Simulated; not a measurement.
# Lu3Rb4S8, PBE: a self-consistent calculation at fixed positions

Program: an electronic-structure code (development build), plane waves with its own PAW datasets. The cell is a crystal's, with a point defect. It was generated, and needn't be a real material.

## Input

Lengths are in Å, energies in eV and positions fractional. Keys for the starting density, mixing and convergence are left out.

```yaml
crystal:
  lattice:
    - [6.201266, 3.513255, -0.011077]
    - [-4.123275, 7.007628, 0.042659]
    - [-2.094276, 1.194563, 7.259325]
  atoms:
    - { symbol: Lu, position: [0.235378, 0.638313, 0.493233] }
    - { symbol: Lu, position: [0.748169, 0.368309, 0.502646] }
    - { symbol: Lu, position: [0.740021, 0.858429, 0.507386] }
    - { symbol: Rb, position: [0.99648, 0.005687, 0.99502] }
    - { symbol: Rb, position: [0.992563, 0.497082, 0.996585] }
    - { symbol: Rb, position: [0.477169, 0.249064, 0.010035] }
    - { symbol: Rb, position: [0.520256, 0.743535, 0.006859] }
    - { symbol: S, position: [0.120904, 0.330487, 0.705789] }
    - { symbol: S, position: [0.12442, 0.81711, 0.703156] }
    - { symbol: S, position: [0.625166, 0.074905, 0.699265] }
    - { symbol: S, position: [0.617707, 0.578411, 0.70339] }
    - { symbol: S, position: [0.393236, 0.414665, 0.291733] }
    - { symbol: S, position: [0.377158, 0.926004, 0.289363] }
    - { symbol: S, position: [0.875925, 0.17867, 0.283434] }
    - { symbol: S, position: [0.876186, 0.685601, 0.305469] }
kpoints:
  mp_grid: { grid: [3, 3, 3], shift: [0.0, 0.0, 0.0] }
magnetization:
  spin_polarized: false
scf:
  occupations: { method: fermi_dirac }
  lower_state_search: "off"
hamiltonian:
  pseudopotentials: { kind: paw }
  xc: pbe
basis:
  ecutwfc: 420
```

## Result

- Free energy: -64501.9243 eV per cell, -4300.1283 eV per atom (its zero depends on the PAW datasets)
- Energy extrapolated to zero smearing: -64501.6879 eV per cell
- Valence electrons: 159
- k-points at the start of the run: 14
- Spin: not polarised

Electrons near each atom are the smooth valence density's integral over a sphere (radii in Å: Lu 1.40, Rb 1.40, S 1.32). The spheres may overlap, only waves up to 11 Å⁻¹ are summed, and the values aren't ionic charges.

| Atom | Electrons |
|---|---|
| Lu 1 | 22.76 |
| Lu 2 | 22.74 |
| Lu 3 | 22.78 |
| Rb 4 | 7.51 |
| Rb 5 | 7.52 |
| Rb 6 | 7.53 |
| Rb 7 | 7.51 |
| S 8 | 5.22 |
| S 9 | 5.21 |
| S 10 | 5.24 |
| S 11 | 5.38 |
| S 12 | 5.19 |
| S 13 | 5.24 |
| S 14 | 5.18 |
| S 15 | 5.40 |

Long-wave Fourier components of the smooth valence density, as its integral over the cell times exp(-iG·r), in electrons:

| h k l | d, Å | Re | Im |
|---|---|---|---|
| 0 1 0 | 7.806 | -16.2 | 18.2 |
| 0 0 1 | 7.247 | -50.3 | -0.07 |
| 1 0 0 | 7.029 | 0.06 | 23.6 |
| 0 1 1 | 6.253 | 14.8 | -18.7 |
| 1 0 -1 | 5.520 | 1.69 | -23.1 |
| 1 1 0 | 5.304 | 12.2 | 13.3 |
| 1 -1 0 | 5.146 | -15.3 | 11.9 |
| 1 -1 -1 | 4.972 | 20.0 | -11.6 |
| 0 1 -1 | 4.696 | 14.8 | -17.8 |
| 1 0 1 | 4.675 | -2.00 | -19.5 |
| 1 1 1 | 4.421 | -13.5 | -15.0 |
| 1 1 -1 | 4.152 | -13.7 | -12.0 |
| 0 2 1 | 3.925 | 8.16 | -18.3 |
| 0 2 0 | 3.903 | -10.1 | 18.9 |

This state isn't known to be the ground state.
